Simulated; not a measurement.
# PtMn2FeN, r2SCAN: a self-consistent calculation at fixed positions

Program: an electronic-structure code (development build), plane waves with its own PAW datasets. The cell is a crystal's, with a point defect. It was generated, and needn't be a real material.

## Input

Lengths are in Å, energies in eV and positions fractional. Keys for the starting density, mixing and convergence are left out.

```yaml
crystal:
  lattice:
    - [3.796402, -0.036752, -0.03496]
    - [-0.036752, 4.062991, 0.068738]
    - [-0.03496, 0.068738, 4.034713]
  atoms:
    - { symbol: Pt, position: [0.982586, 0.004572, 0.988247] }
    - { symbol: Mn, position: [0.995572, 0.528547, 0.535165] }
    - { symbol: Fe, position: [0.472984, 0.996924, 0.537298] }
    - { symbol: Mn, position: [0.499337, 0.522968, 0.019992] }
    - { symbol: "N", position: [0.514194, 0.476086, 0.486087] }
kpoints:
  mp_grid: { grid: [5, 5, 5], shift: [0.5, 0.5, 0.5] }
magnetization:
  spin_polarized: false
scf:
  occupations: { method: fermi_dirac }
  lower_state_search: "off"
hamiltonian:
  pseudopotentials: { kind: paw }
  xc: r2scan
basis:
  ecutwfc: 500
```

## Result

- Free energy: -25213.4249 eV per cell, -5042.6850 eV per atom (its zero depends on the PAW datasets)
- Energy extrapolated to zero smearing: -25213.2840 eV per cell
- Valence electrons: 69
- k-points at the start of the run: 63
- Spin: not polarised

Electrons near each atom are the smooth valence density's integral over a sphere (radii in Å: Pt 1.40, Mn 1.40, Fe 1.40, N 1.02). The spheres may overlap, only waves up to 11 Å⁻¹ are summed, and the values aren't ionic charges.

| Atom | Electrons |
|---|---|
| Pt 1 | 16.99 |
| Mn 2 | 15.01 |
| Fe 3 | 15.86 |
| Mn 4 | 14.77 |
| N 5 | 5.10 |

Long-wave Fourier components of the smooth valence density, as its integral over the cell times exp(-iG·r), in electrons:

| h k l | d, Å | Re | Im |
|---|---|---|---|
| 0 1 0 | 4.061 | -1.07 | 3.18 |
| 0 0 1 | 4.032 | -3.01 | 4.84 |
| 1 0 0 | 3.796 | -3.47 | -0.12 |
| 0 1 1 | 2.911 | 2.26 | 2.44 |
| 0 1 -1 | 2.814 | 2.60 | -3.03 |
| 1 -1 0 | 2.799 | 2.31 | -1.61 |
| 1 0 -1 | 2.788 | 3.80 | 0.35 |
| 1 1 0 | 2.748 | 2.33 | -0.94 |
| 1 0 1 | 2.740 | 4.29 | 4.20 |
| 1 -1 -1 | 2.339 | 30.7 | 11.0 |
| 1 1 1 | 2.282 | 30.6 | -4.92 |
| 1 -1 1 | 2.261 | 31.1 | 1.30 |
| 1 1 -1 | 2.260 | 30.4 | 4.45 |
| 0 2 0 | 2.030 | 31.5 | -4.22 |

This state isn't known to be the ground state.
